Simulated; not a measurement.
# Ti2O2Bi2, a composed functional: a self-consistent calculation at fixed positions

Program: an electronic-structure code (development build), plane waves with its own PAW datasets. The cell is a known structure type with other elements put in, at an estimated volume. It was generated, and needn't be a real material.

## Input

Lengths are in Å, energies in eV and positions fractional. Keys for the starting density, mixing and convergence are left out.

```yaml
crystal:
  lattice:
    - [3.832471, 0.0, 0.0]
    - [0.0, 3.528869, 0.0]
    - [0.0, 0.0, 8.631409]
  atoms:
    - { symbol: Ti, position: [0.25, 0.75, 0.1108] }
    - { symbol: Ti, position: [0.75, 0.25, 0.8892] }
    - { symbol: O, position: [0.25, 0.25, 0.945] }
    - { symbol: O, position: [0.75, 0.75, 0.055] }
    - { symbol: Bi, position: [0.25, 0.25, 0.328] }
    - { symbol: Bi, position: [0.75, 0.75, 0.672] }
kpoints:
  mp_grid: { grid: [3, 3, 1], shift: [0, 0, 0] }
magnetization:
  spin_polarized: false
scf:
  occupations: { method: fermi_dirac }
hamiltonian:
  pseudopotentials: { kind: paw }
  xc: { preset: r2scan0, exx: 0.065 }
basis:
  ecutwfc: 500
```

## Result

The hybrid ran on the mesh above. Its free energy and density were then corrected to a 5×5×2 mesh, by adding the change that an r2SCAN run showed between the two meshes.

- Free energy: -30968.1399 eV per cell, -5161.3566 eV per atom (its zero depends on the PAW datasets)
- Valence electrons: 66
- k-points at the start of the run: 4
- Spin: not polarised

Electrons near each atom are the smooth valence density's integral over a sphere (radii in Å: Ti 1.40, O 0.95, Bi 1.40). The spheres may overlap, only waves up to 11 Å⁻¹ are summed, and the values aren't ionic charges.

| Atom | Electrons |
|---|---|
| Ti 1 | 11.28 |
| Ti 2 | 11.28 |
| O 3 | 5.76 |
| O 4 | 5.76 |
| Bi 5 | 13.02 |
| Bi 6 | 13.02 |

Long-wave Fourier components of the smooth valence density, as its integral over the cell times exp(-iG·r), in electrons:

| h k l | d, Å | Re | Im |
|---|---|---|---|
| 0 0 1 | 8.631 | 14.9 | 0.00 |
| 0 0 2 | 4.316 | -0.78 | 0.00 |
| 1 0 1 | 3.503 | -23.3 | 0.00 |
| 1 0 -1 | 3.503 | 23.3 | 0.00 |
| 0 1 1 | 3.266 | -2.16 | 0.00 |
| 0 1 -1 | 3.266 | 2.16 | 0.00 |
| 0 0 3 | 2.877 | 12.3 | 0.00 |
| 1 0 2 | 2.866 | 4.28 | 0.00 |
| 1 0 -2 | 2.866 | -4.28 | 0.00 |
| 0 1 2 | 2.732 | 30.1 | 0.00 |
| 0 1 -2 | 2.732 | -30.1 | 0.00 |
| 1 1 0 | 2.596 | -8.67 | 0.00 |
| 1 -1 0 | 2.596 | 8.67 | 0.00 |
| 1 1 1 | 2.486 | 7.93 | 0.00 |

This state isn't known to be the ground state.
